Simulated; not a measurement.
# S8Na4Ge2, r2SCAN: a self-consistent calculation at fixed positions

Program: an electronic-structure code (development build), plane waves with its own PAW datasets. The cell is a known structure type with other elements put in, at an estimated volume. It was generated, and needn't be a real material.

## Input

Lengths are in Å, energies in eV and positions fractional. Keys for the starting density, mixing and convergence are left out.

```yaml
crystal:
  lattice:
    - [-9.547612, 0.0, 0.0]
    - [0.0, -4.894033, 3.440167]
    - [0.0, 4.894033, 3.440167]
  atoms:
    - { symbol: S, position: [0.4381, 0.1397, 0.5761] }
    - { symbol: S, position: [0.5619, 0.5761, 0.1397] }
    - { symbol: S, position: [0.0619, 0.1397, 0.5761] }
    - { symbol: S, position: [0.9381, 0.5761, 0.1397] }
    - { symbol: Na, position: [0.75, 0.3625, 0.7417] }
    - { symbol: Na, position: [0.25, 0.7417, 0.3625] }
    - { symbol: S, position: [0.75, 0.8363, 0.6957] }
    - { symbol: S, position: [0.25, 0.6957, 0.8363] }
    - { symbol: Ge, position: [0.75, 0.7632, 0.3122] }
    - { symbol: Ge, position: [0.25, 0.3122, 0.7632] }
    - { symbol: S, position: [0.75, 0.1121, 0.2645] }
    - { symbol: S, position: [0.25, 0.2645, 0.1121] }
    - { symbol: Na, position: [0.0, 0.0, 0.0] }
    - { symbol: Na, position: [0.5, 0.0, 0.0] }
kpoints:
  mp_grid: { grid: [2, 3, 3], shift: [0.0, 0.5, 0.5] }
magnetization:
  spin_polarized: false
scf:
  occupations: { method: fermi_dirac }
  lower_state_search: "off"
hamiltonian:
  pseudopotentials: { kind: paw }
  xc: r2scan
basis:
  ecutwfc: 500
```

## Result

- Free energy: -21814.2353 eV per cell, -1558.1597 eV per atom (its zero depends on the PAW datasets)
- Energy extrapolated to zero smearing: -21813.9719 eV per cell
- Valence electrons: 112
- k-points at the start of the run: 8
- Spin: not polarised

Electrons near each atom are the smooth valence density's integral over a sphere (radii in Å: S 1.32, Na 1.40, Ge 1.40). The spheres may overlap, only waves up to 11 Å⁻¹ are summed, and the values aren't ionic charges.

| Atom | Electrons |
|---|---|
| S 1 | 5.24 |
| S 2 | 5.24 |
| S 3 | 5.24 |
| S 4 | 5.24 |
| Na 5 | 8.22 |
| Na 6 | 8.22 |
| S 7 | 5.28 |
| S 8 | 5.28 |
| Ge 9 | 13.55 |
| Ge 10 | 13.55 |
| S 11 | 5.27 |
| S 12 | 5.27 |
| Na 13 | 8.25 |
| Na 14 | 8.25 |

Long-wave Fourier components of the smooth valence density, as its integral over the cell times exp(-iG·r), in electrons:

| h k l | d, Å | Re | Im |
|---|---|---|---|
| 0 0 1 | 5.629 | 8.37 | 0.62 |
| 0 1 0 | 5.629 | 8.37 | 0.62 |
| 0 1 -1 | 4.894 | -23.7 | 0.00 |
| 1 0 1 | 4.849 | 14.2 | -3.22 |
| 1 0 -1 | 4.849 | -14.2 | -3.22 |
| 1 1 0 | 4.849 | -14.2 | 3.22 |
| 1 -1 0 | 4.849 | 14.2 | 3.22 |
| 2 0 0 | 4.774 | -28.3 | 0.00 |
| 1 1 -1 | 4.355 | -1.46 | 0.00 |
| 1 -1 1 | 4.355 | 1.46 | 0.00 |
| 2 0 1 | 3.641 | 18.2 | -4.50 |
| 2 0 -1 | 3.641 | 18.2 | 4.50 |
| 2 1 0 | 3.641 | 18.2 | -4.50 |
| 2 -1 0 | 3.641 | 18.2 | 4.50 |

This state isn't known to be the ground state.
